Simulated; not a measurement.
# O8Cd4Sn2, a composed functional: a self-consistent calculation at fixed positions

Program: an electronic-structure code (development build), plane waves with its own PAW datasets. The cell matches entry 1522049 of the Crystallography Open Database, at 1.010 times its volume per atom.

## Input

Lengths are in Å, energies in eV and positions fractional. Keys for the starting density, mixing and convergence are left out.

```yaml
crystal:
  lattice:
    - [5.56531675, 0.0, 0.0]
    - [0.0, 9.92243996, 0.0]
    - [0.0, 0.0, 3.20412124]
  atoms:
    - { symbol: O, position: [0.37, 0.31, 0.0] }
    - { symbol: O, position: [0.63, 0.69, 0.0] }
    - { symbol: O, position: [0.87, 0.19, 0.0] }
    - { symbol: O, position: [0.13, 0.81, 0.0] }
    - { symbol: Cd, position: [0.058, 0.32, 0.5] }
    - { symbol: Cd, position: [0.942, 0.68, 0.5] }
    - { symbol: Cd, position: [0.558, 0.18, 0.5] }
    - { symbol: Cd, position: [0.442, 0.82, 0.5] }
    - { symbol: Sn, position: [0.0, 0.0, 0.0] }
    - { symbol: Sn, position: [0.5, 0.5, 0.0] }
    - { symbol: O, position: [0.21, 0.05, 0.5] }
    - { symbol: O, position: [0.79, 0.95, 0.5] }
    - { symbol: O, position: [0.71, 0.45, 0.5] }
    - { symbol: O, position: [0.29, 0.55, 0.5] }
kpoints:
  mp_grid: { grid: [3, 2, 6], shift: [0.0, 0.5, 0.0] }
magnetization:
  spin_polarized: false
scf:
  occupations: { method: fermi_dirac }
  lower_state_search: "off"
hamiltonian:
  pseudopotentials: { kind: paw }
  xc: { exchange: { slater: 0.2, rpw86: 0.8 }, correlation: lyp }
basis:
  ecutwfc: 420
```

## Result

- Free energy: -49589.4383 eV per cell, -3542.1027 eV per atom (its zero depends on the PAW datasets)
- Energy extrapolated to zero smearing: -49589.4375 eV per cell
- Valence electrons: 156
- k-points at the start of the run: 8
- Spin: not polarised

Electrons near each atom are the smooth valence density's integral over a sphere (radii in Å: O 0.95, Cd 1.40, Sn 1.40). The spheres may overlap, only waves up to 11 Å⁻¹ are summed, and the values aren't ionic charges.

| Atom | Electrons |
|---|---|
| O 1 | 5.70 |
| O 2 | 5.70 |
| O 3 | 5.70 |
| O 4 | 5.70 |
| Cd 5 | 18.68 |
| Cd 6 | 18.68 |
| Cd 7 | 18.68 |
| Cd 8 | 18.68 |
| Sn 9 | 12.94 |
| Sn 10 | 12.94 |
| O 11 | 5.74 |
| O 12 | 5.74 |
| O 13 | 5.74 |
| O 14 | 5.74 |

Long-wave Fourier components of the smooth valence density, as its integral over the cell times exp(-iG·r), in electrons:

| h k l | d, Å | Re | Im |
|---|---|---|---|
| 0 2 0 | 4.961 | -19.6 | 0.00 |
| 1 1 0 | 4.854 | 5.64 | 0.00 |
| 1 -1 0 | 4.854 | 5.64 | 0.00 |
| 1 2 0 | 3.703 | 15.2 | 0.00 |
| 1 -2 0 | 3.703 | -15.2 | 0.00 |
| 0 0 1 | 3.204 | -39.2 | 0.00 |
| 1 3 0 | 2.843 | 54.1 | 0.00 |
| 1 -3 0 | 2.843 | 54.1 | 0.00 |
| 2 0 0 | 2.783 | 37.0 | 0.00 |
| 0 2 1 | 2.692 | 20.6 | 0.00 |
| 0 2 -1 | 2.692 | 20.6 | 0.00 |
| 2 1 0 | 2.679 | -16.9 | 0.00 |
| 2 -1 0 | 2.679 | 16.9 | 0.00 |
| 1 1 1 | 2.674 | 34.7 | 0.00 |

This state isn't known to be the ground state.
